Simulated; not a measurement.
# CuI, HSE06 with spin-orbit coupling: a self-consistent calculation at fixed positions

Program: an electronic-structure code (development build), plane waves with its own PAW datasets. The cell matches entry 9008844 of the Crystallography Open Database, at 1.018 times its volume per atom.

## Input

Lengths are in Å, energies in eV and positions fractional. Keys for the starting density, mixing and convergence are left out.

```yaml
crystal:
  lattice:
    - [0.0, 3.039609, 3.039609]
    - [3.039609, 0.0, 3.039609]
    - [3.039609, 3.039609, 0.0]
  atoms:
    - { symbol: Cu, position: [0.25, 0.25, 0.25], spin: 1, spin_axis: [0.70711, 0.70711, 0.0] }
    - { symbol: I, position: [0.0, 0.0, 0.0] }
kpoints:
  mp_grid: { grid: [3, 3, 3], shift: [0, 0, 0] }
magnetization:
  noncollinear: true
  spin_orbit: true
scf:
  occupations: { method: fermi_dirac }
hamiltonian:
  pseudopotentials: { kind: paw_fr }
  xc: hse06
basis:
  ecutwfc: 420
```

## Result

The hybrid ran on the mesh above. Its free energy and density were then corrected to a 5×5×5 mesh, by adding the change that a PBE run showed between the two meshes.

- Free energy: -14140.1522 eV per cell, -7070.0761 eV per atom (its zero depends on the PAW datasets)
- Valence electrons: 36
- k-points at the start of the run: 12
- Spin: spinor wavefunctions, with every site's spin moment under 0.01 μB

Electrons near each atom are the smooth valence density's integral over a sphere (radii in Å: Cu 1.40, I 1.40). The spheres may overlap, only waves up to 11 Å⁻¹ are summed, and the values aren't ionic charges.

| Atom | Electrons |
|---|---|
| Cu 1 | 18.41 |
| I 2 | 15.24 |

Long-wave Fourier components of the smooth valence density, as its integral over the cell times exp(-iG·r), in electrons:

| h k l | d, Å | Re | Im |
|---|---|---|---|
| 0 0 1 | 3.510 | 11.4 | -15.6 |
| 0 1 0 | 3.510 | 11.4 | -15.6 |
| 1 0 0 | 3.510 | 11.4 | -15.6 |
| 1 1 1 | 3.510 | 11.4 | 15.6 |
| 0 1 1 | 3.040 | -4.50 | 0.00 |
| 1 0 1 | 3.040 | -4.50 | 0.00 |
| 1 1 0 | 3.040 | -4.50 | 0.00 |
| 0 1 -1 | 2.149 | 19.2 | 0.00 |
| 1 0 -1 | 2.149 | 19.2 | 0.00 |
| 1 1 2 | 2.149 | 19.2 | 0.00 |
| 1 2 1 | 2.149 | 19.2 | 0.00 |
| 1 -1 0 | 2.149 | 19.2 | 0.00 |
| 2 1 1 | 2.149 | 19.2 | 0.00 |
| 0 1 2 | 1.833 | 5.72 | 10.7 |

This state isn't known to be the ground state.
